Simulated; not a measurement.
# OC2H6, r2SCAN: a self-consistent calculation at fixed positions

Program: an electronic-structure code (development build), plane waves with its own PAW datasets. The system is an isolated atom, molecule or cluster in a periodic box.

## Input

Lengths are in Å, energies in eV and positions fractional. Keys for the starting density, mixing and convergence are left out.

```yaml
crystal:
  lattice:
    - [10.745026, 0.0, 0.0]
    - [0.0, 9.698091, 0.0]
    - [0.0, 0.0, 11.780495]
  atoms:
    - { symbol: O, position: [0.52277933, 0.590570865, 0.489848958] }
    - { symbol: C, position: [0.447980381, 0.535980509, 0.576488963] }
    - { symbol: H, position: [0.431754363, 0.419763291, 0.56397604] }
    - { symbol: H, position: [0.50665346, 0.537112899, 0.662944488] }
    - { symbol: H, position: [0.369536658, 0.581444707, 0.592302333] }
    - { symbol: C, position: [0.529834664, 0.486670133, 0.403055373] }
    - { symbol: H, position: [0.478921818, 0.409429135, 0.433265476] }
    - { symbol: H, position: [0.488267345, 0.544975218, 0.337055512] }
    - { symbol: H, position: [0.630463342, 0.477540236, 0.390914791] }
kpoints:
  mp_grid: { grid: [1, 1, 1], shift: [0.0, 0.0, 0.0] }
magnetization:
  spin_polarized: false
scf:
  occupations: { method: fermi_dirac }
  lower_state_search: "off"
hamiltonian:
  pseudopotentials: { kind: paw }
  xc: r2scan
basis:
  ecutwfc: 500
```

## Result

- Free energy: -1166.1099 eV per cell, -129.5678 eV per atom (its zero depends on the PAW datasets)
- Energy extrapolated to zero smearing: -1166.1099 eV per cell
- Valence electrons: 20
- k-points at the start of the run: 1
- Spin: not polarised

Electrons near each atom are the smooth valence density's integral over a sphere (radii in Å: O 0.95, C 1.06, H 0.66). The spheres may overlap, only waves up to 11 Å⁻¹ are summed, and the values aren't ionic charges.

| Atom | Electrons |
|---|---|
| O 1 | 6.00 |
| C 2 | 4.79 |
| H 3 | 0.83 |
| H 4 | 0.78 |
| H 5 | 1.06 |
| C 6 | 4.88 |
| H 7 | 1.03 |
| H 8 | 0.93 |
| H 9 | 0.88 |

Long-wave Fourier components of the smooth valence density, as its integral over the cell times exp(-iG·r), in electrons:

| h k l | d, Å | Re | Im |
|---|---|---|---|
| 0 0 1 | 11.780 | -16.8 | -0.88 |
| 1 0 0 | 10.745 | -18.3 | -0.17 |
| 0 1 0 | 9.698 | -17.6 | 3.64 |
| 1 0 1 | 7.939 | 17.2 | 1.04 |
| 1 0 -1 | 7.939 | 13.6 | -0.78 |
| 0 1 1 | 7.487 | 14.0 | -2.48 |
| 0 1 -1 | 7.487 | 15.4 | -4.18 |
| 1 1 0 | 7.199 | 16.1 | -3.27 |
| 1 -1 0 | 7.199 | 16.1 | 3.54 |
| 1 1 1 | 6.143 | -14.5 | 2.30 |
| 1 1 -1 | 6.143 | -12.3 | 3.71 |
| 1 -1 1 | 6.143 | -15.7 | -4.25 |
| 1 -1 -1 | 6.143 | -11.4 | -2.24 |
| 0 0 2 | 5.890 | 9.66 | 1.18 |

This state isn't known to be the ground state.
